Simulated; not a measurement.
# F6MnRb2Na, r2SCAN +U: a self-consistent calculation at fixed positions

Program: an electronic-structure code (development build), plane waves with its own PAW datasets. The cell is a slab in vacuum. It was generated, and needn't be a real material.

## Input

Lengths are in Å, energies in eV and positions fractional. Keys for the starting density, mixing and convergence are left out.

```yaml
crystal:
  lattice:
    - [6.069847, 0.0, 0.0]
    - [-3.164929, -5.037709, 0.0]
    - [0.0, 0.0, 20.60909568]
  atoms:
    - { symbol: F, position: [0.923212, 0.627453, 0.47173911] }
    - { symbol: F, position: [0.567689, 0.988106, 0.58031907] }
    - { symbol: Mn, position: [0.234324, 0.844666, 0.52294811] }
    - { symbol: Rb, position: [0.583739, 0.475343, 0.58756075] }
    - { symbol: Rb, position: [0.873701, 0.092342, 0.47243617] }
    - { symbol: F, position: [0.092236, 0.967277, 0.58469477] }
    - { symbol: F, position: [0.120101, 0.516042, 0.56859485] }
    - { symbol: F, position: [0.323737, 0.642399, 0.47399863] }
    - { symbol: F, position: [0.365461, 0.115901, 0.46700981] }
    - { symbol: Na, position: [0.544654, 0.47897, 0.41243925] }
kpoints:
  mp_grid: { grid: [4, 4, 1], shift: [0.5, 0.0, 0.0] }
magnetization:
  spin_polarized: true
scf:
  occupations: { method: fermi_dirac, width: 0.0101 }
hamiltonian:
  pseudopotentials: { kind: paw }
  xc: r2scan
  hubbard:
    projectors: all-electron-ortho-atomic
    sites: [{ species: Mn, l: d, u: 7.12, j: 0.75 }]
efield:
  axis: 3
  dipole_correction: true
basis:
  ecutwfc: 500
```

## Result

- Free energy: -16813.9154 eV per cell, -1681.3915 eV per atom (its zero depends on the PAW datasets)
- Energy extrapolated to zero smearing: -16813.9154 eV per cell
- Valence electrons: 84
- k-points at the start of the run: 8
- Spin: collinear
- Total spin moment of the cell: about 4.0 μB

Electrons near each atom are the smooth valence density's integral over a sphere (radii in Å: F 0.96, Mn 1.40, Rb 1.40, Na 1.40). The spheres may overlap, only waves up to 11 Å⁻¹ are summed, and the values aren't ionic charges. The spin moments are the program's own, from other spheres that don't overlap.

| Atom | Electrons | Spin moment, μB |
|---|---|---|
| F 1 | 6.77 | 0.04 |
| F 2 | 6.72 | 0.05 |
| Mn 3 | 15.37 | 3.28 |
| Rb 4 | 7.45 | 0.00 |
| Rb 5 | 7.46 | 0.00 |
| F 6 | 6.73 | 0.00 |
| F 7 | 6.72 | -0.05 |
| F 8 | 6.78 | 0.00 |
| F 9 | 6.81 | 0.01 |
| Na 10 | 8.27 | 0.00 |

Eigenvalues of the Hubbard occupation matrices (spin up; spin down):

- Mn 3 3d: 0.35 0.99 0.99 0.99 1.00; 0.04 0.05 0.06 0.12 0.20

Long-wave Fourier components of the smooth valence density, as the integral over the cell of the density times exp(-iG·r), in electrons:

| h k l | d, Å | Re | Im |
|---|---|---|---|
| 0 0 1 | 20.609 | -77.6 | 6.86 |
| 0 0 2 | 10.305 | 60.3 | -11.0 |
| 0 0 3 | 6.870 | -37.2 | 10.8 |
| 1 -1 0 | 5.258 | -7.40 | -13.2 |
| 0 0 4 | 5.152 | 14.5 | -6.41 |
| 1 0 0 | 5.140 | -4.35 | -15.6 |
| 1 -1 1 | 5.095 | 8.77 | 7.58 |
| 1 -1 -1 | 5.095 | 8.05 | 16.6 |
| 0 1 0 | 5.038 | 1.13 | 12.8 |
| 1 0 1 | 4.987 | 5.86 | 18.1 |
| 1 0 -1 | 4.987 | 0.02 | 13.0 |
| 0 1 1 | 4.894 | -4.33 | -7.69 |
| 0 1 -1 | 4.894 | 0.59 | -17.6 |
| 1 -1 2 | 4.684 | -11.4 | -0.91 |

This state isn't known to be the ground state.
